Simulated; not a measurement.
# ZnEu, PBE: a self-consistent calculation at fixed positions

Program: an electronic-structure code (development build), plane waves with its own PAW datasets. The cell is a known structure type with other elements put in, then strained and with its atoms displaced. It was generated, and needn't be a real material.

## Input

Lengths are in Å, energies in eV and positions fractional. Keys for the starting density, mixing and convergence are left out.

```yaml
crystal:
  lattice:
    - [3.605009, -0.000546, -0.000189]
    - [-0.000546, 3.60504, 0.000225]
    - [-0.000189, 0.000225, 3.605893]
  atoms:
    - { symbol: Zn, position: [0.478375, 0.52942, 0.529837] }
    - { symbol: Eu, position: [0.068211, 0.91918, 0.885324] }
kpoints:
  mp_grid: { grid: [5, 5, 5], shift: [0.5, 0.5, 0.5] }
magnetization:
  spin_polarized: true
scf:
  occupations: { method: gaussian, width: 0.1735 }
hamiltonian:
  pseudopotentials: { kind: paw }
  xc: pbe
basis:
  ecutwfc: 420
```

## Result

- Free energy: -12084.8459 eV per cell, -6042.4229 eV per atom (its zero depends on the PAW datasets)
- Energy extrapolated to zero smearing: -12084.8265 eV per cell
- Valence electrons: 29
- k-points at the start of the run: 63
- Spin: collinear
- Total spin moment of the cell: about 6.9 μB

Electrons near each atom are the smooth valence density's integral over a sphere (radii in Å: Zn 1.40, Eu 1.40). The spheres may overlap, only waves up to 11 Å⁻¹ are summed, and the values aren't ionic charges. The spin moments are the program's own, from other spheres that don't overlap.

| Atom | Electrons | Spin moment, μB |
|---|---|---|
| Zn 1 | 11.37 | 0.02 |
| Eu 2 | 14.96 | 6.47 |

Long-wave Fourier components of the smooth valence density, as its integral over the cell times exp(-iG·r), in electrons:

| h k l | d, Å | Re | Im |
|---|---|---|---|
| 0 0 1 | 3.606 | -0.72 | 9.14 |
| 0 1 0 | 3.605 | 0.65 | 7.17 |
| 1 0 0 | 3.605 | 0.97 | -5.93 |
| 0 1 1 | 2.550 | 9.82 | 4.96 |
| 1 0 -1 | 2.550 | 10.6 | -5.06 |
| 1 -1 0 | 2.550 | 12.1 | -4.20 |
| 1 0 1 | 2.549 | 15.5 | 1.98 |
| 0 1 -1 | 2.549 | 15.7 | -1.72 |
| 1 1 0 | 2.549 | 15.8 | 0.28 |
| 1 -1 -1 | 2.082 | -6.18 | -9.64 |
| 1 -1 1 | 2.082 | -0.19 | -2.25 |
| 1 1 1 | 2.081 | -1.84 | 6.15 |
| 1 1 -1 | 2.081 | -1.30 | -4.75 |
| 0 0 2 | 1.803 | 6.00 | 2.76 |

This state isn't known to be the ground state.
